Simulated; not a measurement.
# Ni4Mn2Sb2, PBE: a self-consistent calculation at fixed positions

Program: an electronic-structure code (development build), plane waves with its own PAW datasets. The cell is a crystal's, with a point defect. It was generated, and needn't be a real material.

## Input

Lengths are in Å, energies in eV and positions fractional. Keys for the starting density, mixing and convergence are left out.

```yaml
crystal:
  lattice:
    - [-3.102993, 0.017579, 3.030568]
    - [3.057278, 0.029546, 2.984853]
    - [0.011968, 6.326095, 0.047125]
  atoms:
    - { symbol: Ni, position: [0.010095, 0.461403, 0.25499] }
    - { symbol: Ni, position: [0.549187, 0.046334, 0.738015] }
    - { symbol: Mn, position: [0.037298, 0.493176, 0.766033] }
    - { symbol: Ni, position: [0.54228, 0.002019, 0.248448] }
    - { symbol: Ni, position: [0.03909, 0.974264, 0.492872] }
    - { symbol: Mn, position: [0.524698, 0.476799, 0.008688] }
    - { symbol: Sb, position: [0.005998, 0.022301, 0.001094] }
    - { symbol: Sb, position: [0.508584, 0.519653, 0.473715] }
kpoints:
  mp_grid: { grid: [4, 4, 3], shift: [0.0, 0.0, 0.0] }
magnetization:
  spin_polarized: false
scf:
  occupations: { method: fermi_dirac }
  lower_state_search: "off"
hamiltonian:
  pseudopotentials: { kind: paw }
  xc: pbe
basis:
  ecutwfc: 420
```

## Result

- Free energy: -44123.5700 eV per cell, -5515.4463 eV per atom (its zero depends on the PAW datasets)
- Energy extrapolated to zero smearing: -44123.3402 eV per cell
- Valence electrons: 132
- k-points at the start of the run: 26
- Spin: not polarised

Electrons near each atom are the smooth valence density's integral over a sphere (radii in Å: Ni 1.38, Mn 1.40, Sb 1.40). The spheres may overlap, only waves up to 11 Å⁻¹ are summed, and the values aren't ionic charges.

| Atom | Electrons |
|---|---|
| Ni 1 | 17.80 |
| Ni 2 | 17.62 |
| Mn 3 | 14.54 |
| Ni 4 | 17.82 |
| Ni 5 | 17.51 |
| Mn 6 | 14.44 |
| Sb 7 | 13.31 |
| Sb 8 | 13.27 |

Long-wave Fourier components of the smooth valence density, as the integral over the cell of the density times exp(-iG·r), in electrons:

| h k l | d, Å | Re | Im |
|---|---|---|---|
| 0 0 1 | 6.325 | -3.19 | -6.93 |
| 1 0 0 | 4.336 | 0.64 | 3.28 |
| 0 1 0 | 4.271 | 6.08 | -8.44 |
| 1 0 1 | 3.590 | -2.77 | 2.15 |
| 1 0 -1 | 3.563 | -5.11 | 5.63 |
| 0 1 1 | 3.562 | -6.40 | -2.57 |
| 0 1 -1 | 3.518 | -8.83 | -9.96 |
| 0 0 2 | 3.163 | -9.72 | 3.67 |
| 1 -1 0 | 3.080 | -9.74 | 3.73 |
| 1 1 0 | 3.007 | -6.56 | 6.67 |
| 1 -1 -1 | 2.773 | -6.25 | 2.50 |
| 1 -1 1 | 2.765 | 1.79 | 2.90 |
| 1 1 1 | 2.732 | -11.2 | 3.29 |
| 1 1 -1 | 2.700 | 5.22 | -1.86 |

This state isn't known to be the ground state. Spin polarisation was switched off, and a magnetic state may lie much lower.
